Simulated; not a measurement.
# Ag3Te3As3, a composed functional: a self-consistent calculation at fixed positions

Program: an electronic-structure code (development build), plane waves with its own PAW datasets. The cell is a known structure type with other elements put in, at an estimated volume, with no exact symmetry. It was generated, and needn't be a real material.

## Input

Lengths are in Å, energies in eV and positions fractional. Keys for the starting density, mixing and convergence are left out.

```yaml
crystal:
  lattice:
    - [7.63262731, -0.0086427, -0.00044698]
    - [-3.82379835, 6.61947473, -0.00549253]
    - [-0.00026454, -0.00391237, 4.51913448]
  atoms:
    - { symbol: Ag, position: [0.248243, 0.008147, 0.990765] }
    - { symbol: Ag, position: [0.759791, 0.727099, 0.093865] }
    - { symbol: Ag, position: [0.029841, 0.233604, 0.994243] }
    - { symbol: Te, position: [0.600468, 0.982105, 0.45031] }
    - { symbol: Te, position: [0.460009, 0.455931, 0.469334] }
    - { symbol: Te, position: [0.963574, 0.562693, 0.436624] }
    - { symbol: As, position: [0.407755, 0.761788, 0.997396] }
    - { symbol: As, position: [0.666699, 0.28947, 0.979992] }
    - { symbol: As, position: [0.993948, 0.986321, 0.486036] }
kpoints:
  mp_grid: { grid: [3, 3, 4], shift: [0.0, 0.0, 0.5] }
magnetization:
  spin_polarized: false
scf:
  occupations: { method: gaussian, width: 0.0301 }
  lower_state_search: "off"
hamiltonian:
  pseudopotentials: { kind: paw }
  xc:
    exchange: { pbe: { weight: 1.0, kappa: 0.581, mu: 0.2561 } }
    correlation: pbesol
basis:
  ecutwfc: 420
```

## Result

- Free energy: -58521.1755 eV per cell, -6502.3528 eV per atom (its zero depends on the PAW datasets)
- Energy extrapolated to zero smearing: -58521.1752 eV per cell
- Valence electrons: 150
- k-points at the start of the run: 18
- Spin: not polarised

Electrons near each atom are the smooth valence density's integral over a sphere (radii in Å: Ag 1.40, Te 1.40, As 1.40). The spheres may overlap, only waves up to 11 Å⁻¹ are summed, and the values aren't ionic charges.

| Atom | Electrons |
|---|---|
| Ag 1 | 17.95 |
| Ag 2 | 18.05 |
| Ag 3 | 17.89 |
| Te 4 | 14.03 |
| Te 5 | 13.95 |
| Te 6 | 13.93 |
| As 7 | 13.86 |
| As 8 | 13.70 |
| As 9 | 13.81 |

Long-wave Fourier components of the smooth valence density, as its integral over the cell times exp(-iG·r), in electrons:

| h k l | d, Å | Re | Im |
|---|---|---|---|
| 1 -1 0 | 6.618 | 10.9 | -2.60 |
| 0 1 0 | 6.615 | 15.2 | 3.66 |
| 1 0 0 | 6.605 | 2.42 | 9.48 |
| 0 0 1 | 4.519 | 21.4 | -17.4 |
| 1 -2 0 | 3.822 | 0.72 | -1.17 |
| 2 -1 0 | 3.816 | 13.1 | -2.95 |
| 1 1 0 | 3.815 | 0.58 | -22.7 |
| 0 1 -1 | 3.735 | -0.81 | -9.22 |
| 1 -1 1 | 3.733 | -5.11 | -8.09 |
| 1 0 -1 | 3.731 | -12.5 | -6.62 |
| 1 -1 -1 | 3.731 | -3.58 | 3.76 |
| 0 1 1 | 3.728 | 21.6 | -2.55 |
| 1 0 1 | 3.728 | 8.01 | -9.06 |
| 2 -2 0 | 3.309 | 10.0 | -1.29 |

This state isn't known to be the ground state.
